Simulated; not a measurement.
# Eu2Ge4Al4As, PBE: a self-consistent calculation at fixed positions

Program: an electronic-structure code (development build), plane waves with its own PAW datasets. The cell is a crystal's, with a point defect. It was generated, and needn't be a real material.

## Input

Lengths are in Å, energies in eV and positions fractional. Keys for the starting density, mixing and convergence are left out.

```yaml
crystal:
  lattice:
    - [6.320939, 3.755028, -0.038467]
    - [-2.11951, 3.776731, -0.007411]
    - [2.073742, 3.735442, 7.442832]
  atoms:
    - { symbol: Eu, position: [0.990913, 0.99837, 0.009228] }
    - { symbol: Eu, position: [0.5053, 0.50258, 0.998251] }
    - { symbol: Ge, position: [0.027497, 0.366748, 0.266628] }
    - { symbol: Ge, position: [0.531054, 0.863665, 0.262447] }
    - { symbol: Ge, position: [0.462227, 0.138371, 0.724007] }
    - { symbol: Ge, position: [0.970058, 0.629214, 0.729765] }
    - { symbol: Al, position: [0.34609, 0.678579, 0.640222] }
    - { symbol: Al, position: [0.838831, 0.175915, 0.640664] }
    - { symbol: Al, position: [0.144513, 0.823917, 0.362505] }
    - { symbol: Al, position: [0.660937, 0.315663, 0.363559] }
    - { symbol: As, position: [0.714127, 0.760338, 0.511447] }
kpoints:
  mp_grid: { grid: [3, 4, 3], shift: [0.5, 0.5, 0.5] }
magnetization:
  spin_polarized: false
scf:
  occupations: { method: fermi_dirac }
  lower_state_search: "off"
hamiltonian:
  pseudopotentials: { kind: paw }
  xc: pbe
basis:
  ecutwfc: 420
```

## Result

- Free energy: -41707.9693 eV per cell, -3791.6336 eV per atom (its zero depends on the PAW datasets)
- Energy extrapolated to zero smearing: -41707.0682 eV per cell
- Valence electrons: 117
- k-points at the start of the run: 18
- Spin: not polarised

Electrons near each atom are the smooth valence density's integral over a sphere (radii in Å: Eu 1.40, Ge 1.40, Al 1.40, As 1.40). The spheres may overlap, only waves up to 11 Å⁻¹ are summed, and the values aren't ionic charges.

| Atom | Electrons |
|---|---|
| Eu 1 | 14.73 |
| Eu 2 | 14.72 |
| Ge 3 | 13.12 |
| Ge 4 | 13.04 |
| Ge 5 | 13.12 |
| Ge 6 | 13.06 |
| Al 7 | 2.22 |
| Al 8 | 2.13 |
| Al 9 | 2.05 |
| Al 10 | 2.26 |
| As 11 | 14.25 |

Long-wave Fourier components of the smooth valence density, as its integral over the cell times exp(-iG·r), in electrons:

| h k l | d, Å | Re | Im |
|---|---|---|---|
| 0 0 1 | 7.465 | 4.31 | 0.18 |
| 1 0 0 | 6.621 | -2.77 | 14.4 |
| 1 0 1 | 6.567 | 3.05 | -13.0 |
| 0 1 0 | 4.162 | 0.18 | 11.9 |
| 0 1 1 | 4.155 | -1.17 | -12.1 |
| 1 0 -1 | 4.141 | 2.66 | -9.35 |
| 1 0 2 | 4.101 | -1.62 | 12.9 |
| 1 1 1 | 3.771 | 10.2 | -0.31 |
| 0 0 2 | 3.733 | -8.90 | -4.98 |
| 1 -1 0 | 3.691 | 9.68 | 3.39 |
| 2 0 1 | 3.675 | 9.96 | 2.91 |
| 1 1 0 | 3.377 | -19.6 | -2.05 |
| 1 1 2 | 3.355 | 47.0 | 1.74 |
| 1 -1 -1 | 3.312 | -19.1 | -2.45 |

This state isn't known to be the ground state.
